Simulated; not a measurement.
# Hg2Ni4O8, PBE: a self-consistent calculation at fixed positions

Program: an electronic-structure code (development build), plane waves with its own PAW datasets. The cell is a known structure type with other elements put in, then strained and with its atoms displaced. It was generated, and needn't be a real material.

## Input

Lengths are in Å, energies in eV and positions fractional. Keys for the starting density, mixing and convergence are left out.

```yaml
crystal:
  lattice:
    - [-0.017503, 4.210794, 4.16958]
    - [4.176502, -0.012905, 4.164982]
    - [4.20242, 4.232114, -0.038822]
  atoms:
    - { symbol: Hg, position: [0.369644, 0.367148, 0.379429] }
    - { symbol: Hg, position: [0.63193, 0.628768, 0.614871] }
    - { symbol: Ni, position: [0.992874, 0.995918, 0.002474] }
    - { symbol: Ni, position: [0.510676, 0.000452, 0.993787] }
    - { symbol: Ni, position: [0.997756, 0.00383, 0.502011] }
    - { symbol: Ni, position: [0.993952, 0.508769, 0.995183] }
    - { symbol: O, position: [0.224865, 0.234677, 0.230408] }
    - { symbol: O, position: [0.187975, 0.77818, 0.762114] }
    - { symbol: O, position: [0.23836, 0.234143, 0.812329] }
    - { symbol: O, position: [0.771048, 0.178778, 0.777235] }
    - { symbol: O, position: [0.81894, 0.224936, 0.238795] }
    - { symbol: O, position: [0.773194, 0.764408, 0.765882] }
    - { symbol: O, position: [0.220592, 0.805069, 0.238937] }
    - { symbol: O, position: [0.768251, 0.764712, 0.196838] }
kpoints:
  mp_grid: { grid: [4, 4, 4], shift: [0.0, 0.5, 0.0] }
magnetization:
  spin_polarized: false
scf:
  occupations: { method: fermi_dirac }
  lower_state_search: "off"
hamiltonian:
  pseudopotentials: { kind: paw }
  xc: pbe
basis:
  ecutwfc: 420
```

## Result

- Free energy: -55512.7305 eV per cell, -3965.1950 eV per atom (its zero depends on the PAW datasets)
- Energy extrapolated to zero smearing: -55512.5328 eV per cell
- Valence electrons: 160
- k-points at the start of the run: 32
- Spin: not polarised

Electrons near each atom are the smooth valence density's integral over a sphere (radii in Å: Hg 1.40, Ni 1.38, O 0.95). The spheres may overlap, only waves up to 11 Å⁻¹ are summed, and the values aren't ionic charges.

| Atom | Electrons |
|---|---|
| Hg 1 | 18.77 |
| Hg 2 | 18.78 |
| Ni 3 | 18.41 |
| Ni 4 | 18.44 |
| Ni 5 | 18.63 |
| Ni 6 | 18.49 |
| O 7 | 5.66 |
| O 8 | 5.67 |
| O 9 | 5.65 |
| O 10 | 5.70 |
| O 11 | 5.65 |
| O 12 | 5.69 |
| O 13 | 5.63 |
| O 14 | 5.70 |

Long-wave Fourier components of the smooth valence density, as its integral over the cell times exp(-iG·r), in electrons:

| h k l | d, Å | Re | Im |
|---|---|---|---|
| 0 0 1 | 4.888 | 14.5 | 0.44 |
| 1 0 0 | 4.855 | 18.0 | 2.61 |
| 0 1 0 | 4.848 | 17.3 | 0.76 |
| 1 1 1 | 4.828 | -16.5 | 2.12 |
| 1 0 1 | 4.228 | -0.01 | 1.23 |
| 0 1 1 | 4.198 | 0.06 | 1.38 |
| 1 1 0 | 4.186 | -2.44 | 2.77 |
| 0 1 -1 | 2.987 | 26.9 | 0.00 |
| 1 1 2 | 2.982 | -27.0 | -1.49 |
| 1 0 -1 | 2.980 | 26.6 | 2.13 |
| 1 -1 0 | 2.976 | 27.5 | 0.01 |
| 2 1 1 | 2.963 | -27.2 | -1.15 |
| 1 2 1 | 2.949 | -26.5 | 2.16 |
| 1 0 2 | 2.555 | 35.8 | 1.38 |

This state isn't known to be the ground state.
